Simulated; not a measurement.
# Pr2Au2S4Sn2, a composed functional: a self-consistent calculation at fixed positions

Program: an electronic-structure code (development build), plane waves with its own PAW datasets. The cell is a known structure type with other elements put in, then strained and with its atoms displaced. It was generated, and needn't be a real material.

## Input

Lengths are in Å, energies in eV and positions fractional. Keys for the starting density, mixing and convergence are left out.

```yaml
crystal:
  lattice:
    - [6.178997, -0.004271, -0.00421]
    - [3.094057, -6.592146, 0.005466]
    - [0.00386, 0.006504, -5.681111]
  atoms:
    - { symbol: Pr, position: [0.755994, 0.986696, 0.509223] }
    - { symbol: Pr, position: [0.258143, 0.987532, 0.501175] }
    - { symbol: Au, position: [0.51124, 0.99556, 0.984409] }
    - { symbol: Au, position: [0.001087, 0.000161, 0.000982] }
    - { symbol: S, position: [0.613801, 0.77196, 0.690189] }
    - { symbol: S, position: [0.902996, 0.196863, 0.704635] }
    - { symbol: S, position: [0.377263, 0.226432, 0.266931] }
    - { symbol: S, position: [0.107129, 0.782809, 0.287973] }
    - { symbol: Sn, position: [0.252931, 0.501711, 0.787389] }
    - { symbol: Sn, position: [0.744042, 0.501644, 0.226627] }
kpoints:
  mp_grid: { grid: [3, 3, 3], shift: [0.0, 0.5, 0.5] }
magnetization:
  spin_polarized: false
scf:
  occupations: { method: cold, width: 0.1984 }
  lower_state_search: "off"
hamiltonian:
  pseudopotentials: { kind: paw }
  xc: { exchange: b88, correlation: lyp }
basis:
  ecutwfc: 420
```

## Result

- Free energy: -55966.4561 eV per cell, -5596.6456 eV per atom (its zero depends on the PAW datasets)
- Energy extrapolated to zero smearing: -55966.4113 eV per cell
- Valence electrons: 116
- k-points at the start of the run: 14
- Spin: not polarised

Electrons near each atom are the smooth valence density's integral over a sphere (radii in Å: Pr 1.40, Au 1.40, S 1.32, Sn 1.40). The spheres may overlap, only waves up to 11 Å⁻¹ are summed, and the values aren't ionic charges.

| Atom | Electrons |
|---|---|
| Pr 1 | 11.10 |
| Pr 2 | 11.11 |
| Au 3 | 18.18 |
| Au 4 | 18.30 |
| S 5 | 5.92 |
| S 6 | 6.00 |
| S 7 | 5.64 |
| S 8 | 5.89 |
| Sn 9 | 11.98 |
| Sn 10 | 11.98 |

Long-wave Fourier components of the smooth valence density, as its integral over the cell times exp(-iG·r), in electrons:

| h k l | d, Å | Re | Im |
|---|---|---|---|
| 0 1 0 | 6.590 | 35.1 | 2.61 |
| 0 0 1 | 5.681 | 12.4 | 1.60 |
| 1 1 0 | 5.598 | 0.62 | 0.56 |
| 1 0 0 | 5.592 | -0.13 | 0.60 |
| 0 1 -1 | 4.308 | 8.27 | -4.33 |
| 0 1 1 | 4.298 | 7.70 | 0.63 |
| 1 0 1 | 3.990 | 9.41 | -1.76 |
| 1 1 1 | 3.988 | -10.6 | 1.07 |
| 1 1 -1 | 3.987 | 10.9 | 3.14 |
| 1 0 -1 | 3.981 | -9.71 | 0.51 |
| 1 2 0 | 3.583 | 0.25 | -0.07 |
| 1 -1 0 | 3.578 | 1.94 | 1.59 |
| 0 2 0 | 3.295 | 44.1 | 1.71 |
| 2 1 0 | 3.090 | 39.9 | -0.96 |

This state isn't known to be the ground state.
